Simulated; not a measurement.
# F6Mo2K2, r2SCAN: a self-consistent calculation at fixed positions

Program: an electronic-structure code (development build), plane waves with its own PAW datasets. The cell is a slab in vacuum. It was generated, and needn't be a real material.

## Input

Lengths are in Å, energies in eV and positions fractional. Keys for the starting density, mixing and convergence are left out.

```yaml
crystal:
  lattice:
    - [5.753055, 0.0, 0.0]
    - [2.615261, 4.994029, 0.0]
    - [0.0, 0.0, 20.99267536]
  atoms:
    - { symbol: F, position: [0.991083, 0.984782, 0.53074403], spin: 0.0 }
    - { symbol: F, position: [0.70192, 0.731312, 0.42065191], spin: 0.0 }
    - { symbol: F, position: [0.520503, 0.537258, 0.53004063], spin: 0.0 }
    - { symbol: F, position: [0.167387, 0.236724, 0.41335899], spin: 0.0 }
    - { symbol: F, position: [0.991464, 0.506645, 0.5462973], spin: 0.0 }
    - { symbol: F, position: [0.681927, 0.23739, 0.40490313], spin: 0.0 }
    - { symbol: Mo, position: [0.109923, 0.737834, 0.59509687], spin: 2.0 }
    - { symbol: K, position: [0.471277, 0.048411, 0.54016876], spin: 0.0 }
    - { symbol: K, position: [0.198099, 0.704358, 0.40993221], spin: 0.0 }
    - { symbol: Mo, position: [0.830423, 0.382999, 0.47327361], spin: 2.0 }
kpoints:
  mp_grid: { grid: [4, 4, 1], shift: [0.5, 0.5, 0.0] }
magnetization:
  spin_polarized: true
scf:
  occupations: { method: fermi_dirac }
hamiltonian:
  pseudopotentials: { kind: paw }
  xc: r2scan
efield:
  axis: 3
  dipole_correction: true
basis:
  ecutwfc: 500
```

## Result

- Free energy: -17880.9308 eV per cell, -1788.0931 eV per atom (its zero depends on the PAW datasets)
- Energy extrapolated to zero smearing: -17880.9256 eV per cell
- Valence electrons: 88
- k-points at the start of the run: 8
- Spin: collinear
- Total spin moment of the cell: about 2.0 μB

Electrons near each atom are the smooth valence density's integral over a sphere (radii in Å: F 0.96, Mo 1.40, K 1.40). The spheres may overlap, only waves up to 11 Å⁻¹ are summed, and the values aren't ionic charges. The spin moments are the program's own, from other spheres that don't overlap.

| Atom | Electrons | Spin moment, μB |
|---|---|---|
| F 1 | 6.83 | 0.06 |
| F 2 | 6.70 | -0.04 |
| F 3 | 6.77 | -0.02 |
| F 4 | 6.70 | -0.05 |
| F 5 | 6.81 | 0.05 |
| F 6 | 6.71 | -0.07 |
| Mo 7 | 12.75 | 1.73 |
| K 8 | 7.82 | 0.02 |
| K 9 | 7.80 | 0.00 |
| Mo 10 | 12.66 | -1.54 |

Long-wave Fourier components of the smooth valence density, as its integral over the cell times exp(-iG·r), in electrons:

| h k l | d, Å | Re | Im |
|---|---|---|---|
| 0 0 1 | 20.993 | -79.2 | -3.38 |
| 0 0 2 | 10.496 | 56.1 | 5.21 |
| 0 0 3 | 6.998 | -26.7 | -4.17 |
| 0 0 4 | 5.248 | 0.26 | -0.27 |
| 1 0 0 | 5.096 | 14.1 | 2.82 |
| 0 1 0 | 4.994 | -10.0 | 4.03 |
| 1 0 1 | 4.953 | -6.97 | -0.20 |
| 1 0 -1 | 4.953 | -17.6 | -7.60 |
| 1 1 0 | 4.871 | 7.79 | -1.57 |
| 0 1 1 | 4.858 | 1.73 | -0.82 |
| 0 1 -1 | 4.858 | 17.3 | -4.14 |
| 1 1 1 | 4.745 | -12.2 | 4.65 |
| 1 1 -1 | 4.745 | -0.76 | 1.66 |
| 1 0 2 | 4.585 | -1.50 | 0.90 |

This state isn't known to be the ground state.
